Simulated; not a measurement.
# Sc2Ca2Na2, r2SCAN: a self-consistent calculation at fixed positions

Program: an electronic-structure code (development build), plane waves with its own PAW datasets. The cell is a known structure type with other elements put in, at an estimated volume, with no exact symmetry. It was generated, and needn't be a real material.

## Input

Lengths are in Å, energies in eV and positions fractional. Keys for the starting density, mixing and convergence are left out.

```yaml
crystal:
  lattice:
    - [-0.02428515, 4.30618829, 0.06183874]
    - [4.2419582, -0.02428515, -0.007392]
    - [2.12241632, 2.02735172, -8.18904571]
  atoms:
    - { symbol: Sc, position: [0.487068, 0.004506, 0.002639] }
    - { symbol: Sc, position: [0.990811, 0.448285, 0.011887] }
    - { symbol: Ca, position: [0.306368, 0.347162, 0.360627] }
    - { symbol: Ca, position: [0.668596, 0.63471, 0.65516] }
    - { symbol: Na, position: [0.120802, 0.15727, 0.74075] }
    - { symbol: Na, position: [0.893801, 0.876541, 0.260352] }
kpoints:
  mp_grid: { grid: [4, 5, 3], shift: [0.5, 0.0, 0.0] }
magnetization:
  spin_polarized: false
scf:
  occupations: { method: gaussian, width: 0.1894 }
  lower_state_search: "off"
hamiltonian:
  pseudopotentials: { kind: paw }
  xc: r2scan
basis:
  ecutwfc: 500
```

## Result

- Free energy: -10897.9132 eV per cell, -1816.3189 eV per atom (its zero depends on the PAW datasets)
- Energy extrapolated to zero smearing: -10897.8318 eV per cell
- Valence electrons: 60
- k-points at the start of the run: 30
- Spin: not polarised

Electrons near each atom are the smooth valence density's integral over a sphere (radii in Å: Sc 1.40, Ca 1.40, Na 1.40). The spheres may overlap, only waves up to 11 Å⁻¹ are summed, and the values aren't ionic charges.

| Atom | Electrons |
|---|---|
| Sc 1 | 9.53 |
| Sc 2 | 9.54 |
| Ca 3 | 8.43 |
| Ca 4 | 8.44 |
| Na 5 | 8.57 |
| Na 6 | 8.59 |

Long-wave Fourier components of the smooth valence density, as its integral over the cell times exp(-iG·r), in electrons:

| h k l | d, Å | Re | Im |
|---|---|---|---|
| 0 0 1 | 8.214 | 8.22 | -0.38 |
| 1 0 0 | 4.193 | 5.39 | -1.17 |
| 1 0 1 | 4.136 | 2.42 | -1.29 |
| 0 1 1 | 4.110 | 7.43 | -3.54 |
| 0 0 2 | 4.107 | -2.94 | -0.94 |
| 0 1 0 | 4.104 | 1.22 | -4.25 |
| 1 0 -1 | 3.432 | 2.17 | 2.16 |
| 0 1 2 | 3.358 | 1.37 | -0.96 |
| 0 1 -1 | 3.348 | 1.41 | -0.30 |
| 1 0 2 | 3.339 | 0.45 | -0.58 |
| 1 -1 0 | 3.039 | 11.7 | 1.96 |
| 1 1 1 | 3.005 | 11.8 | -3.15 |
| 1 -1 -1 | 2.871 | -18.4 | -0.11 |
| 1 1 0 | 2.838 | -16.3 | -3.09 |

This state isn't known to be the ground state.
